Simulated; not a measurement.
# Y4F4S4, PBE: a self-consistent calculation at fixed positions

Program: an electronic-structure code (development build), plane waves with its own PAW datasets. The cell is strained, with displaced atoms. It was generated, and needn't be a real material.

## Input

Lengths are in Å, energies in eV and positions fractional. Keys for the starting density, mixing and convergence are left out.

```yaml
crystal:
  lattice:
    - [3.981049, 0.063129, -0.034354]
    - [-1.935853, 3.434944, 0.008042]
    - [-0.141179, -0.043348, 16.314952]
  atoms:
    - { symbol: "Y", position: [0.994976, 0.980325, 0.005585] }
    - { symbol: "Y", position: [0.000604, 0.974038, 0.500423] }
    - { symbol: F, position: [0.021366, 0.00081, 0.248363] }
    - { symbol: F, position: [0.990383, 0.9831, 0.748258] }
    - { symbol: "Y", position: [0.314378, 0.640122, 0.250754] }
    - { symbol: "Y", position: [0.679274, 0.333081, 0.747426] }
    - { symbol: F, position: [0.307514, 0.696997, 0.75083] }
    - { symbol: F, position: [0.670304, 0.323448, 0.246912] }
    - { symbol: S, position: [0.295023, 0.638729, 0.076896] }
    - { symbol: S, position: [0.689149, 0.336077, 0.585905] }
    - { symbol: S, position: [0.34358, 0.688311, 0.412555] }
    - { symbol: S, position: [0.662924, 0.31319, 0.913592] }
kpoints:
  mp_grid: { grid: [5, 5, 2], shift: [0.0, 0.0, 0.5] }
magnetization:
  spin_polarized: false
scf:
  occupations: { method: fermi_dirac }
  lower_state_search: "off"
hamiltonian:
  pseudopotentials: { kind: paw }
  xc: pbe
basis:
  ecutwfc: 420
```

## Result

- Free energy: -22259.8902 eV per cell, -1854.9908 eV per atom (its zero depends on the PAW datasets)
- Energy extrapolated to zero smearing: -22259.8901 eV per cell
- Valence electrons: 96
- k-points at the start of the run: 25
- Spin: not polarised

Electrons near each atom are the smooth valence density's integral over a sphere (radii in Å: Y 1.40, F 0.96, S 1.32). The spheres may overlap, only waves up to 11 Å⁻¹ are summed, and the values aren't ionic charges.

| Atom | Electrons |
|---|---|
| Y 1 | 8.98 |
| Y 2 | 8.90 |
| F 3 | 6.77 |
| F 4 | 6.77 |
| Y 5 | 8.88 |
| Y 6 | 8.92 |
| F 7 | 6.78 |
| F 8 | 6.77 |
| S 9 | 5.57 |
| S 10 | 5.50 |
| S 11 | 5.49 |
| S 12 | 5.44 |

Long-wave Fourier components of the smooth valence density, as its integral over the cell times exp(-iG·r), in electrons:

| h k l | d, Å | Re | Im |
|---|---|---|---|
| 0 0 1 | 16.313 | 0.16 | -0.06 |
| 0 0 2 | 8.156 | -16.4 | -0.98 |
| 0 0 3 | 5.438 | 0.91 | -0.76 |
| 0 0 4 | 4.078 | 44.1 | -0.37 |
| 1 0 0 | 3.499 | 8.13 | -0.75 |
| 0 1 0 | 3.465 | 5.81 | 1.76 |
| 1 0 -1 | 3.433 | 7.75 | -0.74 |
| 1 0 1 | 3.409 | -6.98 | -0.25 |
| 1 -1 0 | 3.405 | 1.85 | -3.06 |
| 0 1 -1 | 3.393 | -4.46 | -2.20 |
| 0 1 1 | 3.386 | 3.61 | 0.60 |
| 1 -1 -1 | 3.341 | -6.20 | 2.61 |
| 1 -1 1 | 3.325 | 6.21 | -1.63 |
| 0 0 5 | 3.263 | 0.49 | -1.54 |

This state isn't known to be the ground state.
